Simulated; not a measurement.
# Hg2F2, a composed functional: a self-consistent calculation at fixed positions

Program: an electronic-structure code (development build), plane waves with its own PAW datasets. The cell is strained, with displaced atoms. It was generated, and needn't be a real material.

## Input

Lengths are in Å, energies in eV and positions fractional. Keys for the starting density, mixing and convergence are left out.

```yaml
crystal:
  lattice:
    - [-0.000727, 3.687926, 0.007548]
    - [3.658137, -0.000727, -0.013327]
    - [1.84855, 1.83236, -5.415297]
  atoms:
    - { symbol: Hg, position: [0.151268, 0.127362, 0.752991] }
    - { symbol: Hg, position: [0.899691, 0.891497, 0.212306] }
    - { symbol: F, position: [0.287316, 0.314517, 0.358869] }
    - { symbol: F, position: [0.719672, 0.718282, 0.620621] }
kpoints:
  mp_grid: { grid: [4, 4, 2], shift: [0, 0, 0] }
magnetization:
  spin_polarized: false
scf:
  occupations: { method: gaussian, width: 0.0378 }
hamiltonian:
  pseudopotentials: { kind: paw }
  xc: { preset: r2scan0, exx: 0.267 }
basis:
  ecutwfc: 500
```

## Result

The hybrid ran on the mesh above. Its free energy and density were then corrected to a 5×5×4 mesh, by adding the change that an r2SCAN run showed between the two meshes.

- Free energy: -29267.8267 eV per cell, -7316.9567 eV per atom (its zero depends on the PAW datasets)
- Valence electrons: 54
- k-points at the start of the run: 20
- Spin: not polarised

Electrons near each atom are the smooth valence density's integral over a sphere (radii in Å: Hg 1.40, F 0.96). The spheres may overlap, only waves up to 11 Å⁻¹ are summed, and the values aren't ionic charges.

| Atom | Electrons |
|---|---|
| Hg 1 | 18.53 |
| Hg 2 | 18.51 |
| F 3 | 6.72 |
| F 4 | 6.71 |

Long-wave Fourier components of the smooth valence density, as its integral over the cell times exp(-iG·r), in electrons:

| h k l | d, Å | Re | Im |
|---|---|---|---|
| 0 0 1 | 5.412 | -4.42 | -0.08 |
| 1 0 0 | 3.495 | 17.0 | -3.07 |
| 1 0 1 | 3.486 | 15.4 | -1.42 |
| 0 1 1 | 3.473 | 15.4 | 1.27 |
| 0 1 0 | 3.458 | 17.0 | -0.85 |
| 0 0 2 | 2.706 | -22.2 | -4.86 |
| 1 -1 0 | 2.598 | 31.9 | -1.39 |
| 1 1 1 | 2.597 | 31.4 | -2.99 |
| 1 0 -1 | 2.584 | -4.13 | 2.77 |
| 0 1 2 | 2.578 | -1.65 | -1.58 |
| 1 0 2 | 2.574 | -0.73 | 0.45 |
| 0 1 -1 | 2.559 | -3.17 | 0.55 |
| 1 -1 -1 | 2.349 | -5.32 | -0.47 |
| 1 1 2 | 2.343 | 0.34 | -0.02 |

This state isn't known to be the ground state.
